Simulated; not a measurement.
# C3OH8, B3LYP: a self-consistent calculation at fixed positions

Program: an electronic-structure code (development build), plane waves with its own PAW datasets. The system is an isolated atom, molecule or cluster in a periodic box.

## Input

Lengths are in Å, energies in eV and positions fractional. Keys for the starting density, mixing and convergence are left out.

```yaml
crystal:
  lattice:
    - [12.563395, 0.0, 0.0]
    - [0.0, 12.643294, 0.0]
    - [0.0, 0.0, 11.165797]
  atoms:
    - { symbol: C, position: [0.552787147, 0.396196975, 0.516238339] }
    - { symbol: C, position: [0.504703721, 0.507259126, 0.484282303] }
    - { symbol: O, position: [0.561268519, 0.583019363, 0.566019888] }
    - { symbol: C, position: [0.387988544, 0.501714312, 0.509728143] }
    - { symbol: H, position: [0.52617162, 0.349246441, 0.449299988] }
    - { symbol: H, position: [0.648532481, 0.407681147, 0.471036539] }
    - { symbol: H, position: [0.561220891, 0.37210625, 0.596514668] }
    - { symbol: H, position: [0.519721549, 0.529351451, 0.395459911] }
    - { symbol: H, position: [0.525341486, 0.650753559, 0.54091276] }
    - { symbol: H, position: [0.385353651, 0.508014361, 0.604540089] }
    - { symbol: H, position: [0.356415987, 0.417334006, 0.482980904] }
    - { symbol: H, position: [0.351467519, 0.571414918, 0.475970458] }
kpoints:
  mp_grid: { grid: [1, 1, 1], shift: [0, 0, 0] }
magnetization:
  spin_polarized: false
scf:
  occupations: { method: fermi_dirac, width: 0.0119 }
hamiltonian:
  pseudopotentials: { kind: paw }
  xc: b3lyp
basis:
  ecutwfc: 420
```

## Result

- Free energy: -1453.7829 eV per cell, -121.1486 eV per atom (its zero depends on the PAW datasets)
- Valence electrons: 26
- k-points at the start of the run: 1
- Spin: not polarised

Electrons near each atom are the smooth valence density's integral over a sphere (radii in Å: C 1.06, O 0.95, H 0.66). The spheres may overlap, only waves up to 11 Å⁻¹ are summed, and the values aren't ionic charges.

| Atom | Electrons |
|---|---|
| C 1 | 4.63 |
| C 2 | 4.68 |
| O 3 | 5.86 |
| C 4 | 4.67 |
| H 5 | 0.99 |
| H 6 | 0.68 |
| H 7 | 1.06 |
| H 8 | 0.96 |
| H 9 | 0.97 |
| H 10 | 0.92 |
| H 11 | 0.78 |
| H 12 | 0.92 |

Long-wave Fourier components of the smooth valence density, as its integral over the cell times exp(-iG·r), in electrons:

| h k l | d, Å | Re | Im |
|---|---|---|---|
| 0 1 0 | 12.643 | -22.3 | -0.26 |
| 1 0 0 | 12.563 | -22.2 | 0.61 |
| 0 0 1 | 11.166 | -23.9 | 2.80 |
| 1 1 0 | 8.912 | 19.2 | 0.23 |
| 1 -1 0 | 8.912 | 18.7 | 0.06 |
| 0 1 1 | 8.369 | 19.5 | -1.88 |
| 0 1 -1 | 8.369 | 21.5 | 2.68 |
| 1 0 1 | 8.346 | 19.7 | -2.91 |
| 1 0 -1 | 8.346 | 21.0 | 2.02 |
| 1 1 1 | 6.965 | -16.3 | 1.16 |
| 1 1 -1 | 6.965 | -19.1 | -2.08 |
| 1 -1 1 | 6.965 | -17.5 | 2.32 |
| 1 -1 -1 | 6.965 | -16.6 | -2.37 |
| 0 2 0 | 6.322 | 13.5 | -0.51 |

This state isn't known to be the ground state.
